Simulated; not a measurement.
# Zr2Cl2, PBE: a self-consistent calculation at fixed positions

Program: an electronic-structure code (development build), plane waves with its own PAW datasets. The cell is a known structure type with other elements put in, then strained and with its atoms displaced. It was generated, and needn't be a real material.

## Input

Lengths are in Å, energies in eV and positions fractional. Keys for the starting density, mixing and convergence are left out.

```yaml
crystal:
  lattice:
    - [3.391841, -0.013601, -0.0128]
    - [-1.707699, 2.937958, 0.00671]
    - [-1.734035, 0.984808, 9.047793]
  atoms:
    - { symbol: Zr, position: [0.202264, 0.78208, 0.635217] }
    - { symbol: Zr, position: [0.789896, 0.212189, 0.378415] }
    - { symbol: Cl, position: [0.410745, 0.622183, 0.174679] }
    - { symbol: Cl, position: [0.605037, 0.380601, 0.828817] }
kpoints:
  mp_grid: { grid: [6, 6, 2], shift: [0.5, 0.5, 0.0] }
magnetization:
  spin_polarized: false
scf:
  occupations: { method: fermi_dirac }
  lower_state_search: "off"
hamiltonian:
  pseudopotentials: { kind: paw }
  xc: pbe
basis:
  ecutwfc: 420
```

## Result

- Free energy: -10531.7853 eV per cell, -2632.9463 eV per atom (its zero depends on the PAW datasets)
- Energy extrapolated to zero smearing: -10531.7716 eV per cell
- Valence electrons: 38
- k-points at the start of the run: 36
- Spin: not polarised

Electrons near each atom are the smooth valence density's integral over a sphere (radii in Å: Zr 1.40, Cl 1.28). The spheres may overlap, only waves up to 11 Å⁻¹ are summed, and the values aren't ionic charges.

| Atom | Electrons |
|---|---|
| Zr 1 | 10.04 |
| Zr 2 | 10.00 |
| Cl 3 | 6.26 |
| Cl 4 | 6.29 |

Long-wave Fourier components of the smooth valence density, as its integral over the cell times exp(-iG·r), in electrons:

| h k l | d, Å | Re | Im |
|---|---|---|---|
| 0 0 1 | 9.041 | -9.13 | 0.58 |
| 0 0 2 | 4.521 | -6.26 | 0.14 |
| 0 0 3 | 3.014 | 1.73 | -0.90 |
| 1 -1 -1 | 2.931 | -2.12 | 0.32 |
| 0 1 0 | 2.914 | -2.31 | 0.10 |
| 1 0 0 | 2.907 | -2.32 | 0.35 |
| 1 -1 0 | 2.875 | -8.48 | -0.13 |
| 0 1 1 | 2.865 | -7.70 | 0.19 |
| 1 0 -1 | 2.864 | -8.93 | -0.69 |
| 1 -1 -2 | 2.709 | -0.30 | 0.58 |
| 0 1 -1 | 2.690 | 0.00 | 0.32 |
| 1 0 1 | 2.680 | -0.09 | 0.23 |
| 1 0 -2 | 2.582 | 14.2 | 0.86 |
| 1 -1 1 | 2.582 | 14.4 | -0.61 |

This state isn't known to be the ground state.
